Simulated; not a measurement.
# LuFe2, PBE: a self-consistent calculation at fixed positions

Program: an electronic-structure code (development build), plane waves with its own PAW datasets. The cell is a known structure type with other elements put in, then strained and with its atoms displaced. It was generated, and needn't be a real material.

## Input

Lengths are in Å, energies in eV and positions fractional. Keys for the starting density, mixing and convergence are left out.

```yaml
crystal:
  lattice:
    - [-0.00495, 3.09174, 0.008785]
    - [3.035312, -0.00495, 0.018614]
    - [1.482233, 1.527845, -5.45734]
  atoms:
    - { symbol: Lu, position: [0.993639, 0.001797, 0.006624] }
    - { symbol: Fe, position: [0.338764, 0.347074, 0.328879] }
    - { symbol: Fe, position: [0.654118, 0.676129, 0.665679] }
kpoints:
  mp_grid: { grid: [6, 6, 4], shift: [0.0, 0.0, 0.0] }
magnetization:
  spin_polarized: false
scf:
  occupations: { method: cold, width: 0.0593 }
  lower_state_search: "off"
hamiltonian:
  pseudopotentials: { kind: paw }
  xc: pbe
basis:
  ecutwfc: 420
```

## Result

- Free energy: -23691.0200 eV per cell, -7897.0067 eV per atom (its zero depends on the PAW datasets)
- Energy extrapolated to zero smearing: -23691.0187 eV per cell
- Valence electrons: 57
- k-points at the start of the run: 76
- Spin: not polarised

Electrons near each atom are the smooth valence density's integral over a sphere (radii in Å: Lu 1.40, Fe 1.40). The spheres may overlap, only waves up to 11 Å⁻¹ are summed, and the values aren't ionic charges.

| Atom | Electrons |
|---|---|
| Lu 1 | 23.15 |
| Fe 2 | 15.41 |
| Fe 3 | 15.34 |

Long-wave Fourier components of the smooth valence density, as the integral over the cell of the density times exp(-iG·r), in electrons:

| h k l | d, Å | Re | Im |
|---|---|---|---|
| 0 0 1 | 5.471 | 7.84 | -1.16 |
| 1 0 0 | 2.980 | 4.61 | 0.40 |
| 1 0 1 | 2.971 | 6.63 | -0.44 |
| 0 1 0 | 2.934 | 5.44 | 0.65 |
| 0 1 1 | 2.916 | 5.69 | -0.26 |
| 0 0 2 | 2.735 | 4.90 | -1.74 |
| 1 0 -1 | 2.365 | 33.9 | 1.28 |
| 1 0 2 | 2.352 | 33.8 | 0.47 |
| 0 1 -1 | 2.347 | 33.7 | -1.30 |
| 0 1 2 | 2.319 | 33.3 | -2.09 |
| 1 -1 0 | 2.169 | 31.5 | 2.41 |
| 1 1 1 | 2.162 | 31.5 | -0.78 |
| 1 -1 1 | 2.020 | 3.85 | -0.87 |
| 1 1 0 | 2.020 | 5.31 | 0.73 |

This state isn't known to be the ground state. Spin polarisation was switched off, and a magnetic state may lie much lower.
